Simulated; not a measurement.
# Co4Br4, PBE: a self-consistent calculation at fixed positions

Program: an electronic-structure code (development build), plane waves with its own PAW datasets. The cell is a known structure type with other elements put in, at an estimated volume. It was generated, and needn't be a real material.

## Input

Lengths are in Å, energies in eV and positions fractional. Keys for the starting density, mixing and convergence are left out.

```yaml
crystal:
  lattice:
    - [6.90392, 0.0, 0.0]
    - [0.0, 6.167473, 0.0]
    - [0.0, 0.0, 3.836122]
  atoms:
    - { symbol: Co, position: [0.192, 0.01, 0.25] }
    - { symbol: Co, position: [0.808, 0.99, 0.75] }
    - { symbol: Co, position: [0.692, 0.49, 0.75] }
    - { symbol: Co, position: [0.308, 0.51, 0.25] }
    - { symbol: Br, position: [0.59, 0.185, 0.25] }
    - { symbol: Br, position: [0.41, 0.815, 0.75] }
    - { symbol: Br, position: [0.09, 0.315, 0.75] }
    - { symbol: Br, position: [0.91, 0.685, 0.25] }
kpoints:
  mp_grid: { grid: [3, 3, 5], shift: [0.0, 0.5, 0.0] }
magnetization:
  spin_polarized: false
scf:
  occupations: { method: fermi_dirac }
  lower_state_search: "off"
hamiltonian:
  pseudopotentials: { kind: paw }
  xc: pbe
basis:
  ecutwfc: 420
```

## Result

- Free energy: -31630.7975 eV per cell, -3953.8497 eV per atom (its zero depends on the PAW datasets)
- Energy extrapolated to zero smearing: -31630.4221 eV per cell
- Valence electrons: 96
- k-points at the start of the run: 12
- Spin: not polarised

Electrons near each atom are the smooth valence density's integral over a sphere (radii in Å: Co 1.39, Br 1.40). The spheres may overlap, only waves up to 11 Å⁻¹ are summed, and the values aren't ionic charges.

| Atom | Electrons |
|---|---|
| Co 1 | 16.06 |
| Co 2 | 16.06 |
| Co 3 | 16.06 |
| Co 4 | 16.06 |
| Br 5 | 6.04 |
| Br 6 | 6.04 |
| Br 7 | 6.04 |
| Br 8 | 6.04 |

Long-wave Fourier components of the smooth valence density, as its integral over the cell times exp(-iG·r), in electrons:

| h k l | d, Å | Re | Im |
|---|---|---|---|
| 1 1 0 | 4.599 | 14.6 | 0.00 |
| 1 -1 0 | 4.599 | 14.6 | 0.00 |
| 2 0 0 | 3.452 | -34.0 | 0.00 |
| 1 0 1 | 3.353 | -42.2 | 0.00 |
| 1 0 -1 | 3.353 | 42.2 | 0.00 |
| 0 2 0 | 3.084 | 42.5 | 0.00 |
| 2 1 0 | 3.012 | -11.4 | 0.00 |
| 2 -1 0 | 3.012 | 11.4 | 0.00 |
| 1 1 1 | 2.946 | 7.24 | 0.00 |
| 1 1 -1 | 2.946 | -7.24 | 0.00 |
| 1 -1 1 | 2.946 | -7.24 | 0.00 |
| 1 -1 -1 | 2.946 | 7.24 | 0.00 |
| 1 2 0 | 2.816 | -1.85 | 0.00 |
| 1 -2 0 | 2.816 | 1.85 | 0.00 |

This state isn't known to be the ground state.
